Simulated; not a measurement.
# W2Eu4Pt6, PBE: a self-consistent calculation at fixed positions

Program: an electronic-structure code (development build), plane waves with its own PAW datasets. The cell is disordered. It was generated, and needn't be a real material.

## Input

Lengths are in Å, energies in eV and positions fractional. Keys for the starting density, mixing and convergence are left out.

```yaml
crystal:
  lattice:
    - [6.039162, -1.278622, -0.135306]
    - [0.098172, 6.113593, -1.179689]
    - [-0.082607, -0.110016, 6.614657]
  atoms:
    - { symbol: W, position: [0.82835, 0.060876, 0.652782] }
    - { symbol: W, position: [0.43598, 0.788769, 0.435892] }
    - { symbol: Eu, position: [0.089039, 0.390237, 0.449952] }
    - { symbol: Eu, position: [0.587601, 0.403214, 0.57198] }
    - { symbol: Eu, position: [0.287129, 0.037913, 0.142251] }
    - { symbol: Eu, position: [0.750477, 0.304539, 0.064432] }
    - { symbol: Pt, position: [0.869895, 0.757457, 0.025219] }
    - { symbol: Pt, position: [0.50966, 0.767353, 0.866817] }
    - { symbol: Pt, position: [0.210847, 0.55024, 0.083461] }
    - { symbol: Pt, position: [0.84818, 0.707249, 0.379225] }
    - { symbol: Pt, position: [0.233339, 0.240892, 0.792492] }
    - { symbol: Pt, position: [0.125831, 0.779823, 0.752814] }
kpoints:
  mp_grid: { grid: [3, 3, 3], shift: [0.5, 0.5, 0.0] }
magnetization:
  spin_polarized: false
scf:
  occupations: { method: fermi_dirac }
  lower_state_search: "off"
hamiltonian:
  pseudopotentials: { kind: paw }
  xc: pbe
basis:
  ecutwfc: 420
```

## Result

- Free energy: -130946.5932 eV per cell, -10912.2161 eV per atom (its zero depends on the PAW datasets)
- Energy extrapolated to zero smearing: -130945.1402 eV per cell
- Valence electrons: 204
- k-points at the start of the run: 14
- Spin: not polarised

Electrons near each atom are the smooth valence density's integral over a sphere (radii in Å: W 1.40, Eu 1.40, Pt 1.40). The spheres may overlap, only waves up to 11 Å⁻¹ are summed, and the values aren't ionic charges.

| Atom | Electrons |
|---|---|
| W 1 | 12.37 |
| W 2 | 12.25 |
| Eu 3 | 15.15 |
| Eu 4 | 15.03 |
| Eu 5 | 15.06 |
| Eu 6 | 14.93 |
| Pt 7 | 17.34 |
| Pt 8 | 17.21 |
| Pt 9 | 17.17 |
| Pt 10 | 17.26 |
| Pt 11 | 17.15 |
| Pt 12 | 17.26 |

Long-wave Fourier components of the smooth valence density, as its integral over the cell times exp(-iG·r), in electrons:

| h k l | d, Å | Re | Im |
|---|---|---|---|
| 0 0 1 | 6.458 | 10.8 | 11.6 |
| 1 0 0 | 6.054 | 12.1 | -10.8 |
| 0 1 0 | 5.978 | -12.9 | 23.9 |
| 0 1 -1 | 4.950 | 4.17 | -3.14 |
| 1 -1 0 | 4.739 | 1.62 | -3.12 |
| 1 0 -1 | 4.583 | -5.84 | -4.47 |
| 1 0 1 | 4.268 | 8.32 | -16.4 |
| 1 -1 1 | 4.049 | -15.4 | 4.85 |
| 0 1 1 | 3.980 | 11.0 | 18.5 |
| 1 1 0 | 3.892 | -10.6 | 0.84 |
| 1 1 -1 | 3.647 | 1.15 | -15.4 |
| 1 -1 -1 | 3.627 | 3.71 | -17.1 |
| 0 0 2 | 3.229 | 17.0 | -5.53 |
| 0 1 -2 | 3.137 | 3.43 | 4.62 |

This state isn't known to be the ground state.
